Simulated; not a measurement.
# CsCaF4, PBE: a self-consistent calculation at fixed positions

Program: an electronic-structure code (development build), plane waves with its own PAW datasets. The cell is a known structure type with other elements put in, at an estimated volume. It was generated, and needn't be a real material.

## Input

Lengths are in Å, energies in eV and positions fractional. Keys for the starting density, mixing and convergence are left out.

```yaml
crystal:
  lattice:
    - [3.856417, 0.0, 0.0]
    - [0.0, 3.856417, 0.0]
    - [0.0, 0.0, 6.647065]
  atoms:
    - { symbol: Cs, position: [0.5, 0.5, 0.5] }
    - { symbol: Ca, position: [0.0, 0.0, 0.0] }
    - { symbol: F, position: [0.5, 0.0, 0.0] }
    - { symbol: F, position: [0.0, 0.5, 0.0] }
    - { symbol: F, position: [0.0, 0.0, 0.277] }
    - { symbol: F, position: [0.0, 0.0, 0.723] }
kpoints:
  mp_grid: { grid: [5, 5, 3], shift: [0.0, 0.0, 0.0] }
magnetization:
  spin_polarized: false
scf:
  occupations: { method: fermi_dirac, width: 0.1322 }
  lower_state_search: "off"
hamiltonian:
  pseudopotentials: { kind: paw }
  xc: pbe
basis:
  ecutwfc: 420
```

## Result

- Free energy: -10722.6311 eV per cell, -1787.1052 eV per atom (its zero depends on the PAW datasets)
- Energy extrapolated to zero smearing: -10722.5133 eV per cell
- Valence electrons: 47
- k-points at the start of the run: 12
- Spin: not polarised

Electrons near each atom are the smooth valence density's integral over a sphere (radii in Å: Cs 1.40, Ca 1.40, F 0.96). The spheres may overlap, only waves up to 11 Å⁻¹ are summed, and the values aren't ionic charges.

| Atom | Electrons |
|---|---|
| Cs 1 | 6.70 |
| Ca 2 | 10.54 |
| F 3 | 6.74 |
| F 4 | 6.74 |
| F 5 | 6.70 |
| F 6 | 6.70 |

Long-wave Fourier components of the smooth valence density, as its integral over the cell times exp(-iG·r), in electrons:

| h k l | d, Å | Re | Im |
|---|---|---|---|
| 0 0 1 | 6.647 | 12.9 | 0.00 |
| 0 1 0 | 3.856 | 14.6 | 0.00 |
| 1 0 0 | 3.856 | 14.6 | 0.00 |
| 0 1 1 | 3.336 | 7.89 | 0.00 |
| 0 1 -1 | 3.336 | 7.89 | 0.00 |
| 1 0 1 | 3.336 | 7.89 | 0.00 |
| 1 0 -1 | 3.336 | 7.89 | 0.00 |
| 0 0 2 | 3.324 | 10.5 | 0.00 |
| 1 1 0 | 2.727 | 7.66 | 0.00 |
| 1 -1 0 | 2.727 | 7.66 | 0.00 |
| 1 1 1 | 2.523 | -8.57 | 0.00 |
| 1 1 -1 | 2.523 | -8.57 | 0.00 |
| 1 -1 1 | 2.523 | -8.57 | 0.00 |
| 1 -1 -1 | 2.523 | -8.57 | 0.00 |

This state isn't known to be the ground state.
